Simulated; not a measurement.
# Os3, a composed functional: a self-consistent calculation at fixed positions

Program: an electronic-structure code (development build), plane waves with its own PAW datasets. The cell is a crystal's, with a point defect. It was generated, and needn't be a real material.

## Input

Lengths are in Å, energies in eV and positions fractional. Keys for the starting density, mixing and convergence are left out.

```yaml
crystal:
  lattice:
    - [3.983221, 2.356009, -0.002931]
    - [-1.316613, 2.336736, -0.009526]
    - [1.338504, 2.33203, 4.183176]
  atoms:
    - { symbol: Os, position: [0.136518, 0.47936, 0.177816] }
    - { symbol: Os, position: [0.537813, 0.809928, 0.234227] }
    - { symbol: Os, position: [0.881668, 0.635207, 0.758023] }
kpoints:
  mp_grid: { grid: [5, 7, 4], shift: [0.0, 0.0, 0.0] }
magnetization:
  spin_polarized: false
scf:
  occupations: { method: tetrahedron }
  lower_state_search: "off"
hamiltonian:
  pseudopotentials: { kind: paw }
  xc:
    exchange: { pbe: { weight: 1.0, kappa: 0.69, mu: 0.2661 } }
    correlation: pbesol
basis:
  ecutwfc: 420
```

## Result

- Free energy: -34383.1588 eV per cell, -11461.0529 eV per atom (its zero depends on the PAW datasets)
- Valence electrons: 48
- k-points at the start of the run: 71
- Spin: not polarised

Electrons near each atom are the smooth valence density's integral over a sphere (radii in Å: Os 1.40). The spheres may overlap, only waves up to 11 Å⁻¹ are summed, and the values aren't ionic charges.

| Atom | Electrons |
|---|---|
| Os 1 | 15.21 |
| Os 2 | 15.48 |
| Os 3 | 15.07 |

Long-wave Fourier components of the smooth valence density, as its integral over the cell times exp(-iG·r), in electrons:

| h k l | d, Å | Re | Im |
|---|---|---|---|
| 0 0 1 | 4.189 | 6.94 | -10.5 |
| 1 0 0 | 4.052 | 4.83 | 1.77 |
| 1 0 1 | 4.048 | -10.3 | 9.69 |
| 0 1 0 | 2.559 | -9.65 | 11.6 |
| 0 1 1 | 2.549 | -2.71 | -0.32 |
| 1 0 -1 | 2.392 | 9.23 | -9.46 |
| 1 0 2 | 2.390 | -5.44 | -4.37 |
| 1 1 1 | 2.341 | -5.03 | 3.01 |
| 2 0 1 | 2.313 | -15.0 | -7.17 |
| 1 -1 0 | 2.299 | -4.29 | 5.25 |
| 0 0 2 | 2.095 | -14.4 | -4.94 |
| 1 1 0 | 2.050 | -12.3 | -0.20 |
| 1 1 2 | 2.038 | 12.4 | 4.60 |
| 2 0 0 | 2.026 | 4.26 | -2.37 |

This state isn't known to be the ground state.
